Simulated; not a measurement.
# O3VCu, PBE +U: a self-consistent calculation at fixed positions

Program: an electronic-structure code (development build), plane waves with its own PAW datasets. The cell is strained, with displaced atoms. It was generated, and needn't be a real material.

## Input

Lengths are in Å, energies in eV and positions fractional. Keys for the starting density, mixing and convergence are left out.

```yaml
crystal:
  lattice:
    - [4.702504, 0.013504, -0.029316]
    - [2.262002, 4.765015, 0.003377]
    - [-2.300494, 1.132713, 4.094112]
  atoms:
    - { symbol: O, position: [0.35109, 0.230913, 0.972483] }
    - { symbol: V, position: [0.185139, 0.967117, 0.835384], spin: -3.0 }
    - { symbol: O, position: [0.990409, 0.774602, 0.546301] }
    - { symbol: O, position: [0.275156, 0.756237, 0.199301] }
    - { symbol: Cu, position: [0.230995, 0.415472, 0.372969], spin: -1.56 }
kpoints:
  mp_grid: { grid: [5, 4, 5], shift: [0.5, 0.5, 0.5] }
magnetization:
  spin_polarized: true
scf:
  occupations: { method: fermi_dirac }
  lower_state_search: "off"
hamiltonian:
  pseudopotentials: { kind: paw }
  xc: pbe
  hubbard:
    projectors: all-electron-ortho-atomic
    sites:
      - { species: Cu, l: d, u_eff: 4.4 }
      - { species: V, l: d, u_eff: 3.52 }
basis:
  ecutwfc: 420
```

## Result

- Free energy: -11231.5355 eV per cell, -2246.3071 eV per atom (its zero depends on the PAW datasets)
- Valence electrons: 50
- Spin: collinear
- Total spin moment of the cell: about 0.0 μB

Electrons near each atom are the smooth valence density's integral over a sphere (radii in Å: O 0.95, V 1.40, Cu 1.40). The spheres may overlap, only waves up to 11 Å⁻¹ are summed, and the values aren't ionic charges. The spin moments are the program's own, from other spheres that don't overlap.

| Atom | Electrons | Spin moment, μB |
|---|---|---|
| O 1 | 5.48 | 0.32 |
| V 2 | 12.75 | -1.02 |
| O 3 | 5.48 | 0.48 |
| O 4 | 5.50 | 0.43 |
| Cu 5 | 18.04 | 0.21 |

Long-wave Fourier components of the smooth valence density, as the integral over the cell of the density times exp(-iG·r), in electrons:

| h k l | d, Å | Re | Im |
|---|---|---|---|
| 0 1 0 | 4.578 | -2.71 | -0.94 |
| 0 0 1 | 4.075 | -4.45 | -5.80 |
| 1 0 -1 | 3.933 | 0.49 | -3.01 |
| 1 1 0 | 3.917 | -3.16 | 11.6 |
| 1 0 0 | 3.579 | 6.63 | -32.2 |
| 0 1 1 | 3.565 | 10.7 | 15.7 |
| 1 1 -1 | 3.514 | -6.27 | -20.9 |
| 0 1 -1 | 2.700 | 15.1 | -16.0 |
| 1 -1 -1 | 2.638 | -19.6 | -13.2 |
| 1 2 0 | 2.602 | 16.6 | -1.50 |
| 1 1 1 | 2.427 | 15.4 | -6.98 |
| 1 0 -2 | 2.414 | -17.4 | 2.12 |
| 2 1 -1 | 2.351 | -12.5 | -4.39 |
| 1 -1 0 | 2.316 | 6.28 | -0.39 |

This state isn't known to be the ground state.
